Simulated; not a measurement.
# LuBi2O3Br, Hartree-Fock: a self-consistent calculation at fixed positions

Program: an electronic-structure code (development build), plane waves with its own PAW datasets. The cell is a crystal's, with a point defect. It was generated, and needn't be a real material.

## Input

Lengths are in Å, energies in eV and positions fractional. Keys for the starting density, mixing and convergence are left out.

```yaml
crystal:
  lattice:
    - [3.798787, 0.001773, 0.015846]
    - [0.001773, 3.747823, 0.013004]
    - [0.037627, 0.030877, 9.02662]
  atoms:
    - { symbol: Lu, position: [0.027892, 0.993283, 0.001201] }
    - { symbol: Bi, position: [0.545332, 0.517042, 0.73076] }
    - { symbol: Bi, position: [0.560217, 0.483262, 0.266373] }
    - { symbol: O, position: [0.953188, 0.527615, 0.879805] }
    - { symbol: O, position: [0.537215, 0.990047, 0.128967] }
    - { symbol: O, position: [0.004036, 0.484995, 0.145862] }
    - { symbol: Br, position: [0.019422, 0.005533, 0.505108] }
kpoints:
  mp_grid: { grid: [3, 3, 1], shift: [0, 0, 0] }
magnetization:
  spin_polarized: false
scf:
  occupations: { method: gaussian, width: 0.0258 }
hamiltonian:
  pseudopotentials: { kind: paw }
  xc: hf
basis:
  ecutwfc: 420
```

## Result

The hybrid ran on the mesh above. Its free energy and density were then corrected to a 5×5×2 mesh, by adding the change that a PBE run showed between the two meshes.

- Free energy: -43553.8783 eV per cell, -6221.9826 eV per atom (its zero depends on the PAW datasets)
- Valence electrons: 80
- k-points at the start of the run: 5
- Spin: not polarised

Electrons near each atom are the smooth valence density's integral over a sphere (radii in Å: Lu 1.40, Bi 1.40, O 0.95, Br 1.40). The spheres may overlap, only waves up to 11 Å⁻¹ are summed, and the values aren't ionic charges.

| Atom | Electrons |
|---|---|
| Lu 1 | 23.00 |
| Bi 2 | 12.73 |
| Bi 3 | 12.71 |
| O 4 | 5.90 |
| O 5 | 5.90 |
| O 6 | 5.95 |
| Br 7 | 6.20 |

Long-wave Fourier components of the smooth valence density, as its integral over the cell times exp(-iG·r), in electrons:

| h k l | d, Å | Re | Im |
|---|---|---|---|
| 0 0 1 | 9.026 | 26.0 | -4.78 |
| 0 0 2 | 4.513 | 3.04 | -6.25 |
| 1 0 0 | 3.799 | 9.80 | 4.86 |
| 0 1 0 | 3.748 | -0.68 | 1.41 |
| 1 0 1 | 3.512 | 20.4 | 0.59 |
| 1 0 -1 | 3.491 | 19.3 | -3.87 |
| 0 1 1 | 3.470 | 11.1 | -1.48 |
| 0 1 -1 | 3.453 | 16.3 | 4.37 |
| 0 0 3 | 3.009 | 8.74 | -1.40 |
| 1 0 2 | 2.918 | 32.4 | -3.77 |
| 1 0 -2 | 2.894 | 33.1 | -12.0 |
| 0 1 2 | 2.893 | 34.1 | -4.10 |
| 0 1 -2 | 2.873 | 35.0 | 5.58 |
| 1 1 0 | 2.669 | 18.3 | -6.99 |

This state isn't known to be the ground state.
